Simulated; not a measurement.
# NDy, r2SCAN: a self-consistent calculation at fixed positions

Program: an electronic-structure code (development build), plane waves with its own PAW datasets. The cell is a known structure type with other elements put in, then strained and with its atoms displaced. It was generated, and needn't be a real material.

## Input

Lengths are in Å, energies in eV and positions fractional. Keys for the starting density, mixing and convergence are left out.

```yaml
crystal:
  lattice:
    - [-0.045434, 2.53215, 2.459385]
    - [2.459752, -0.018861, 2.432812]
    - [2.426404, 2.472228, 0.014487]
  atoms:
    - { symbol: "N", position: [0.545283, 0.504905, 0.512976] }
    - { symbol: Dy, position: [0.027547, 0.000594, 0.010247] }
kpoints:
  mp_grid: { grid: [6, 6, 6], shift: [0.0, 0.0, 0.0] }
magnetization:
  spin_polarized: false
scf:
  occupations: { method: fermi_dirac }
  lower_state_search: standard
hamiltonian:
  pseudopotentials: { kind: paw }
  xc: r2scan
basis:
  ecutwfc: 500
```

## Result

- Free energy: -11001.6230 eV per cell, -5500.8115 eV per atom (its zero depends on the PAW datasets)
- Energy extrapolated to zero smearing: -11001.5054 eV per cell
- Valence electrons: 25
- k-points at the start of the run: 112
- Spin: not polarised

Electrons near each atom are the smooth valence density's integral over a sphere (radii in Å: N 1.02, Dy 1.40). The spheres may overlap, only waves up to 11 Å⁻¹ are summed, and the values aren't ionic charges.

| Atom | Electrons |
|---|---|
| N 1 | 4.82 |
| Dy 2 | 17.90 |

Long-wave Fourier components of the smooth valence density, as its integral over the cell times exp(-iG·r), in electrons:

| h k l | d, Å | Re | Im |
|---|---|---|---|
| 1 0 0 | 2.904 | 8.82 | -1.15 |
| 0 1 0 | 2.863 | 8.78 | 0.06 |
| 1 1 1 | 2.835 | 8.64 | -1.58 |
| 0 0 1 | 2.813 | 8.67 | -0.50 |
| 1 0 1 | 2.510 | 13.4 | -3.65 |
| 0 1 1 | 2.465 | 13.6 | -1.05 |
| 1 1 0 | 2.439 | 13.2 | -2.77 |
| 1 -1 0 | 1.787 | 8.76 | -1.63 |
| 2 1 1 | 1.764 | 7.76 | -3.86 |
| 1 0 -1 | 1.738 | 8.42 | -1.06 |
| 0 1 -1 | 1.735 | 8.45 | 0.49 |
| 1 1 2 | 1.732 | 7.95 | -2.77 |
| 1 2 1 | 1.730 | 8.07 | -2.29 |
| 2 0 1 | 1.528 | 4.40 | -1.65 |

This state isn't known to be the ground state.
